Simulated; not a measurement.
# PdF2Ag2, r2SCAN with spin-orbit coupling: a self-consistent calculation at fixed positions

Program: an electronic-structure code (development build), plane waves with its own PAW datasets. The cell is a known structure type with other elements put in, at an estimated volume. It was generated, and needn't be a real material.

## Input

Lengths are in Å, energies in eV and positions fractional. Keys for the starting density, mixing and convergence are left out.

```yaml
crystal:
  lattice:
    - [0.0, 3.074529, 0.0]
    - [4.655928, 0.0, 0.0]
    - [2.327964, 1.537265, -5.058238]
  atoms:
    - { symbol: Pd, position: [0.0, 0.0, 0.0], spin: 1, spin_axis: [0.71652, -0.47656, 0.50941] }
    - { symbol: F, position: [0.3627, 0.8627, 0.2746] }
    - { symbol: F, position: [0.6373, 0.1373, 0.7254] }
    - { symbol: Ag, position: [0.35758, 0.35758, 0.28484] }
    - { symbol: Ag, position: [0.64242, 0.64242, 0.71516] }
kpoints:
  mp_grid: { grid: [6, 4, 4], shift: [0.0, 0.0, 0.0] }
magnetization:
  noncollinear: true
  spin_orbit: true
scf:
  occupations: { method: fermi_dirac }
hamiltonian:
  pseudopotentials: { kind: paw_fr }
  xc: r2scan
basis:
  ecutwfc: 500
```

## Result

- Free energy: -23787.1234 eV per cell, -4757.4247 eV per atom (its zero depends on the PAW datasets)
- Energy extrapolated to zero smearing: -23787.1039 eV per cell
- Valence electrons: 70
- k-points at the start of the run: 52
- Spin: spinor wavefunctions
- Total spin moment of the cell: about (0.7, -0.5, 0.5) μB

Electrons near each atom are the smooth valence density's integral over a sphere (radii in Å: Pd 1.40, F 0.96, Ag 1.40). The spheres may overlap, only waves up to 11 Å⁻¹ are summed, and the values aren't ionic charges. The spin moments are the program's own, under a smooth weight round each atom that overlaps its neighbours', so an atom can show some of a neighbour's spin and they needn't add up to the total.

| Atom | Electrons | Spin moment (x, y, z), μB |
|---|---|---|
| Pd 1 | 17.38 | 0.53, -0.35, 0.38 |
| F 2 | 6.76 | 0.12, -0.08, 0.09 |
| F 3 | 6.76 | 0.12, -0.08, 0.09 |
| Ag 4 | 17.93 | 0.00, 0.00, 0.00 |
| Ag 5 | 17.93 | 0.00, 0.00, 0.00 |

Long-wave Fourier components of the smooth valence density, as its integral over the cell times exp(-iG·r), in electrons:

| h k l | d, Å | Re | Im |
|---|---|---|---|
| 0 0 1 | 5.058 | 6.26 | 0.00 |
| 0 1 0 | 4.229 | 3.07 | 0.00 |
| 0 1 1 | 4.229 | 3.07 | 0.00 |
| 1 0 1 | 2.942 | -11.1 | 0.00 |
| 1 0 0 | 2.942 | -11.1 | 0.00 |
| 0 1 2 | 2.731 | 23.1 | 0.00 |
| 0 1 -1 | 2.731 | 23.1 | 0.00 |
| 1 1 1 | 2.566 | 22.6 | 0.00 |
| 1 -1 0 | 2.566 | 22.6 | 0.00 |
| 0 0 2 | 2.529 | -19.2 | 0.00 |
| 0 2 1 | 2.328 | 38.6 | 0.00 |
| 1 1 2 | 2.288 | 6.10 | 0.00 |
| 1 -1 1 | 2.288 | 6.10 | 0.00 |
| 1 1 0 | 2.288 | 6.10 | 0.00 |

This state isn't known to be the ground state.
